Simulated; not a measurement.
# Cu4Sn2S6, r2SCAN: a self-consistent calculation at fixed positions

Program: an electronic-structure code (development build), plane waves with its own PAW datasets. The cell matches entry 7246217 of the Crystallography Open Database, at 1.037 times its volume per atom.

## Input

Lengths are in Å, energies in eV and positions fractional. Keys for the starting density, mixing and convergence are left out.

```yaml
crystal:
  lattice:
    - [3.36899837, 5.83335125, 0.0]
    - [3.36899837, -5.83335125, 0.0]
    - [2.25146535, 0.0, -6.35264297]
  atoms:
    - { symbol: Cu, position: [0.09265, 0.92633, 0.96022] }
    - { symbol: Cu, position: [0.92633, 0.09265, 0.46022] }
    - { symbol: Cu, position: [0.76648, 0.26154, 0.96062] }
    - { symbol: Cu, position: [0.26154, 0.76648, 0.46062] }
    - { symbol: Sn, position: [0.43115, 0.60183, 0.95794] }
    - { symbol: Sn, position: [0.60183, 0.43115, 0.45794] }
    - { symbol: S, position: [0.82424, 0.00336, 0.85078] }
    - { symbol: S, position: [0.00336, 0.82424, 0.35078] }
    - { symbol: S, position: [0.65247, 0.11665, 0.32748] }
    - { symbol: S, position: [0.11665, 0.65247, 0.82748] }
    - { symbol: S, position: [0.45628, 0.27532, 0.86354] }
    - { symbol: S, position: [0.27532, 0.45628, 0.36354] }
kpoints:
  mp_grid: { grid: [3, 3, 3], shift: [0.0, 0.0, 0.0] }
magnetization:
  spin_polarized: false
scf:
  occupations: { method: cold, width: 0.0139 }
  lower_state_search: "off"
hamiltonian:
  pseudopotentials: { kind: paw }
  xc: r2scan
basis:
  ecutwfc: 500
```

## Result

- Free energy: -44041.5938 eV per cell, -3670.1328 eV per atom (its zero depends on the PAW datasets)
- Energy extrapolated to zero smearing: -44041.5938 eV per cell
- Valence electrons: 140
- k-points at the start of the run: 10
- Spin: not polarised

Electrons near each atom are the smooth valence density's integral over a sphere (radii in Å: Cu 1.40, Sn 1.40, S 1.32). The spheres may overlap, only waves up to 11 Å⁻¹ are summed, and the values aren't ionic charges.

| Atom | Electrons |
|---|---|
| Cu 1 | 18.72 |
| Cu 2 | 18.72 |
| Cu 3 | 18.79 |
| Cu 4 | 18.79 |
| Sn 5 | 12.18 |
| Sn 6 | 12.18 |
| S 7 | 5.43 |
| S 8 | 5.43 |
| S 9 | 5.39 |
| S 10 | 5.39 |
| S 11 | 5.42 |
| S 12 | 5.42 |

Long-wave Fourier components of the smooth valence density, as its integral over the cell times exp(-iG·r), in electrons:

| h k l | d, Å | Re | Im |
|---|---|---|---|
| 1 -1 0 | 5.833 | -7.62 | 0.00 |
| 0 1 0 | 5.578 | 13.5 | -0.85 |
| 1 0 0 | 5.578 | 13.5 | -0.85 |
| 0 1 1 | 4.978 | 1.22 | -7.79 |
| 1 0 1 | 4.978 | -1.22 | 7.79 |
| 1 -1 1 | 4.297 | 3.30 | -10.5 |
| 1 -1 -1 | 4.297 | -3.30 | -10.5 |
| 0 1 -1 | 3.689 | -1.19 | -6.53 |
| 1 0 -1 | 3.689 | 1.19 | 6.53 |
| 1 -2 0 | 3.317 | -2.23 | 1.08 |
| 2 -1 0 | 3.317 | -2.23 | -1.08 |
| 0 1 2 | 3.192 | 10.4 | 5.92 |
| 1 0 2 | 3.192 | 10.4 | 5.92 |
| 0 0 2 | 3.176 | 61.3 | 53.0 |

This state isn't known to be the ground state.
